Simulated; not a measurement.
# As4Yb2, PBE: a self-consistent calculation at fixed positions

Program: an electronic-structure code (development build), plane waves with its own PAW datasets. The cell is a known structure type with other elements put in, at an estimated volume. It was generated, and needn't be a real material.

## Input

Lengths are in Å, energies in eV and positions fractional. Keys for the starting density, mixing and convergence are left out.

```yaml
crystal:
  lattice:
    - [0.0, 4.168625, 0.0]
    - [4.168625, 0.0, 0.0]
    - [2.084313, 2.084313, -6.877357]
  atoms:
    - { symbol: As, position: [0.4167, 0.4167, 0.1666] }
    - { symbol: As, position: [0.1667, 0.6667, 0.6666] }
    - { symbol: As, position: [0.3333, 0.8333, 0.3334] }
    - { symbol: As, position: [0.5833, 0.5833, 0.8334] }
    - { symbol: Yb, position: [0.0, 0.0, 0.0] }
    - { symbol: Yb, position: [0.75, 0.25, 0.5] }
kpoints:
  mp_grid: { grid: [5, 5, 3], shift: [0.0, 0.0, 0.0] }
magnetization:
  spin_polarized: false
scf:
  occupations: { method: fermi_dirac }
  lower_state_search: "off"
hamiltonian:
  pseudopotentials: { kind: paw }
  xc: pbe
basis:
  ecutwfc: 420
```

## Result

- Free energy: -47015.8530 eV per cell, -7835.9755 eV per atom (its zero depends on the PAW datasets)
- Energy extrapolated to zero smearing: -47015.7797 eV per cell
- Valence electrons: 108
- k-points at the start of the run: 24
- Spin: not polarised

Electrons near each atom are the smooth valence density's integral over a sphere (radii in Å: As 1.40, Yb 1.40). The spheres may overlap, only waves up to 11 Å⁻¹ are summed, and the values aren't ionic charges.

| Atom | Electrons |
|---|---|
| As 1 | 14.51 |
| As 2 | 14.51 |
| As 3 | 14.51 |
| As 4 | 14.51 |
| Yb 5 | 22.11 |
| Yb 6 | 22.11 |

Long-wave Fourier components of the smooth valence density, as its integral over the cell times exp(-iG·r), in electrons:

| h k l | d, Å | Re | Im |
|---|---|---|---|
| 0 1 0 | 3.989 | -1.43 | 1.43 |
| 0 1 1 | 3.989 | -1.43 | -1.43 |
| 1 0 0 | 3.989 | -1.43 | -1.43 |
| 1 0 1 | 3.989 | -1.43 | 1.43 |
| 0 0 2 | 3.439 | 13.6 | 0.00 |
| 0 1 2 | 3.084 | 16.7 | -16.7 |
| 1 0 2 | 3.084 | 16.7 | 16.7 |
| 0 1 -1 | 3.084 | 16.7 | 16.7 |
| 1 0 -1 | 3.084 | 16.7 | -16.7 |
| 1 1 0 | 2.709 | 49.5 | 0.00 |
| 1 1 2 | 2.709 | 49.5 | 0.00 |
| 1 -1 1 | 2.709 | 49.5 | 0.00 |
| 1 -1 -1 | 2.709 | 49.5 | 0.00 |
| 0 1 3 | 2.296 | 27.8 | 27.8 |

This state isn't known to be the ground state.
